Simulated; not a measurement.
# Tm4Hg4, PBE: a self-consistent calculation at fixed positions

Program: an electronic-structure code (development build), plane waves with its own PAW datasets. The cell is strained, with displaced atoms. It was generated, and needn't be a real material.

## Input

Lengths are in Å, energies in eV and positions fractional. Keys for the starting density, mixing and convergence are left out.

```yaml
crystal:
  lattice:
    - [7.280834, 3.733766, 0.087319]
    - [0.097496, 7.27254, 0.184406]
    - [-0.002442, 0.092203, 3.63663]
  atoms:
    - { symbol: Tm, position: [0.213956, 0.147784, 0.505101] }
    - { symbol: Tm, position: [0.260715, 0.63322, 0.54712] }
    - { symbol: Tm, position: [0.733842, 0.373818, 0.503554] }
    - { symbol: Tm, position: [0.734989, 0.905917, 0.477235] }
    - { symbol: Hg, position: [0.055647, 0.96701, 0.993084] }
    - { symbol: Hg, position: [0.944792, 0.542794, 0.969554] }
    - { symbol: Hg, position: [0.494199, 0.281037, 0.963983] }
    - { symbol: Hg, position: [0.494698, 0.787118, 0.957121] }
kpoints:
  mp_grid: { grid: [3, 3, 5], shift: [0.0, 0.0, 0.5] }
magnetization:
  spin_polarized: false
scf:
  occupations: { method: cold, width: 0.0208 }
  lower_state_search: "off"
hamiltonian:
  pseudopotentials: { kind: paw }
  xc: pbe
basis:
  ecutwfc: 420
```

## Result

- Free energy: -106901.6984 eV per cell, -13362.7123 eV per atom (its zero depends on the PAW datasets)
- Energy extrapolated to zero smearing: -106901.7023 eV per cell
- Valence electrons: 172
- k-points at the start of the run: 23
- Spin: not polarised

Electrons near each atom are the smooth valence density's integral over a sphere (radii in Å: Tm 1.40, Hg 1.40). The spheres may overlap, only waves up to 11 Å⁻¹ are summed, and the values aren't ionic charges.

| Atom | Electrons |
|---|---|
| Tm 1 | 20.95 |
| Tm 2 | 21.01 |
| Tm 3 | 20.93 |
| Tm 4 | 20.94 |
| Hg 5 | 18.77 |
| Hg 6 | 18.71 |
| Hg 7 | 18.78 |
| Hg 8 | 18.72 |

Long-wave Fourier components of the smooth valence density, as the integral over the cell of the density times exp(-iG·r), in electrons:

| h k l | d, Å | Re | Im |
|---|---|---|---|
| 1 0 0 | 7.230 | -2.99 | -0.94 |
| 1 1 0 | 6.562 | 5.14 | -3.76 |
| 0 1 0 | 6.422 | 2.13 | 3.88 |
| 2 1 0 | 4.067 | -8.79 | -17.9 |
| 1 -1 0 | 3.967 | 1.01 | -9.21 |
| 0 0 1 | 3.633 | -12.4 | 14.0 |
| 1 2 0 | 3.632 | -13.5 | -5.82 |
| 2 0 0 | 3.615 | -16.3 | -10.1 |
| 2 2 0 | 3.281 | 2.49 | 7.77 |
| 1 0 -1 | 3.249 | -7.27 | 1.78 |
| 1 0 1 | 3.243 | 6.44 | -5.50 |
| 1 1 1 | 3.240 | -4.36 | 0.91 |
| 0 1 1 | 3.226 | -3.33 | 3.31 |
| 0 2 0 | 3.211 | -0.93 | 9.06 |

This state isn't known to be the ground state. Spin polarisation was switched off, and a magnetic state may lie much lower.
